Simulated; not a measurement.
# P2Ir3Y, a composed functional: a self-consistent calculation at fixed positions

Program: an electronic-structure code (development build), plane waves with its own PAW datasets. The cell is a crystal's, with a point defect. It was generated, and needn't be a real material.

## Input

Lengths are in Å, energies in eV and positions fractional. Keys for the starting density, mixing and convergence are left out.

```yaml
crystal:
  lattice:
    - [2.866051, 4.910845, -0.037303]
    - [2.885766, -4.92224, 0.052984]
    - [0.012814, 0.029728, -3.362816]
  atoms:
    - { symbol: P, position: [0.320211, 0.653699, 0.977782] }
    - { symbol: P, position: [0.672769, 0.332633, 0.996087] }
    - { symbol: Ir, position: [0.011977, 0.011862, 0.996931] }
    - { symbol: Ir, position: [0.495727, 0.994056, 0.491603] }
    - { symbol: "Y", position: [0.996619, 0.497433, 0.492464] }
    - { symbol: Ir, position: [0.502162, 0.502618, 0.49262] }
kpoints:
  mp_grid: { grid: [4, 4, 5], shift: [0.0, 0.0, 0.0] }
magnetization:
  spin_polarized: false
scf:
  occupations: { method: fermi_dirac }
  lower_state_search: "off"
hamiltonian:
  pseudopotentials: { kind: paw }
  xc:
    exchange: { pbe: { weight: 1.0, kappa: 0.757, mu: 0.1945 } }
    correlation: pbesol
basis:
  ecutwfc: 420
```

## Result

- Free energy: -41075.1383 eV per cell, -6845.8564 eV per atom (its zero depends on the PAW datasets)
- Energy extrapolated to zero smearing: -41075.0288 eV per cell
- Valence electrons: 72
- k-points at the start of the run: 42
- Spin: not polarised

Electrons near each atom are the smooth valence density's integral over a sphere (radii in Å: P 1.39, Ir 1.40, Y 1.40). The spheres may overlap, only waves up to 11 Å⁻¹ are summed, and the values aren't ionic charges.

| Atom | Electrons |
|---|---|
| P 1 | 5.61 |
| P 2 | 5.56 |
| Ir 3 | 15.46 |
| Ir 4 | 16.24 |
| Y 5 | 9.91 |
| Ir 6 | 16.31 |

Long-wave Fourier components of the smooth valence density, as its integral over the cell times exp(-iG·r), in electrons:

| h k l | d, Å | Re | Im |
|---|---|---|---|
| 0 1 0 | 4.973 | 1.92 | -0.57 |
| 1 0 0 | 4.956 | -8.60 | -1.11 |
| 1 -1 0 | 4.916 | 2.09 | 0.21 |
| 0 0 1 | 3.362 | -12.6 | -0.79 |
| 1 1 0 | 2.876 | 7.52 | -2.32 |
| 1 -2 0 | 2.852 | -1.25 | 0.70 |
| 2 -1 0 | 2.843 | 7.46 | -0.59 |
| 1 -1 1 | 2.799 | 12.3 | 0.25 |
| 0 1 -1 | 2.796 | 12.5 | -1.39 |
| 1 0 1 | 2.796 | 21.7 | 0.06 |
| 0 1 1 | 2.775 | 12.2 | -0.98 |
| 1 0 -1 | 2.769 | 21.2 | -1.42 |
| 1 -1 -1 | 2.752 | 12.4 | -0.42 |
| 0 2 0 | 2.487 | 27.5 | -0.79 |

This state isn't known to be the ground state.
